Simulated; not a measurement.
# HgCa2Tl2, a composed functional: a self-consistent calculation at fixed positions

Program: an electronic-structure code (development build), plane waves with its own PAW datasets. The cell is a crystal's, with a point defect. It was generated, and needn't be a real material.

## Input

Lengths are in Å, energies in eV and positions fractional. Keys for the starting density, mixing and convergence are left out.

```yaml
crystal:
  lattice:
    - [4.672522, 0.010529, 0.002698]
    - [-2.327143, 4.059576, -0.007289]
    - [0.004049, -0.010292, 7.147915]
  atoms:
    - { symbol: Hg, position: [0.397514, 0.704412, 0.23725] }
    - { symbol: Ca, position: [0.924325, 0.915504, 0.012688] }
    - { symbol: Ca, position: [0.983187, 0.043207, 0.473135] }
    - { symbol: Tl, position: [0.33764, 0.694217, 0.756489] }
    - { symbol: Tl, position: [0.661275, 0.317432, 0.240841] }
kpoints:
  mp_grid: { grid: [3, 3, 2], shift: [0, 0, 0] }
magnetization:
  spin_polarized: false
scf:
  occupations: { method: fermi_dirac }
hamiltonian:
  pseudopotentials: { kind: paw }
  xc:
    exchange: pbe
    correlation: pbe
    exx: { coeff: 0.457, omega: 0.298 }
basis:
  ecutwfc: 420
```

## Result

The hybrid ran on the mesh above. Its free energy and density were then corrected to a 5×5×3 mesh, by adding the change that a PBE run showed between the two meshes.

- Free energy: -40356.9128 eV per cell, -8071.3826 eV per atom (its zero depends on the PAW datasets)
- Valence electrons: 66
- k-points at the start of the run: 10
- Spin: not polarised

Electrons near each atom are the smooth valence density's integral over a sphere (radii in Å: Hg 1.40, Ca 1.40, Tl 1.40). The spheres may overlap, only waves up to 11 Å⁻¹ are summed, and the values aren't ionic charges.

| Atom | Electrons |
|---|---|
| Hg 1 | 18.96 |
| Ca 2 | 8.52 |
| Ca 3 | 8.43 |
| Tl 4 | 11.30 |
| Tl 5 | 11.67 |

Long-wave Fourier components of the smooth valence density, as its integral over the cell times exp(-iG·r), in electrons:

| h k l | d, Å | Re | Im |
|---|---|---|---|
| 0 0 1 | 7.148 | 2.70 | -20.3 |
| 0 1 0 | 4.065 | 1.38 | 16.5 |
| 1 0 0 | 4.059 | -8.81 | -5.21 |
| 1 -1 0 | 4.043 | -2.73 | 16.0 |
| 0 0 2 | 3.574 | -18.2 | -1.46 |
| 0 1 -1 | 3.538 | 0.30 | 2.72 |
| 1 0 -1 | 3.530 | -7.55 | -8.12 |
| 0 1 1 | 3.529 | -2.62 | 8.86 |
| 1 0 1 | 3.529 | 3.72 | 11.4 |
| 1 -1 1 | 3.523 | 0.20 | 1.23 |
| 1 -1 -1 | 3.515 | -0.93 | -4.60 |
| 0 1 -2 | 2.688 | 15.1 | -11.1 |
| 1 0 -2 | 2.683 | 24.2 | 6.85 |
| 1 0 2 | 2.682 | 24.5 | 11.8 |

This state isn't known to be the ground state.
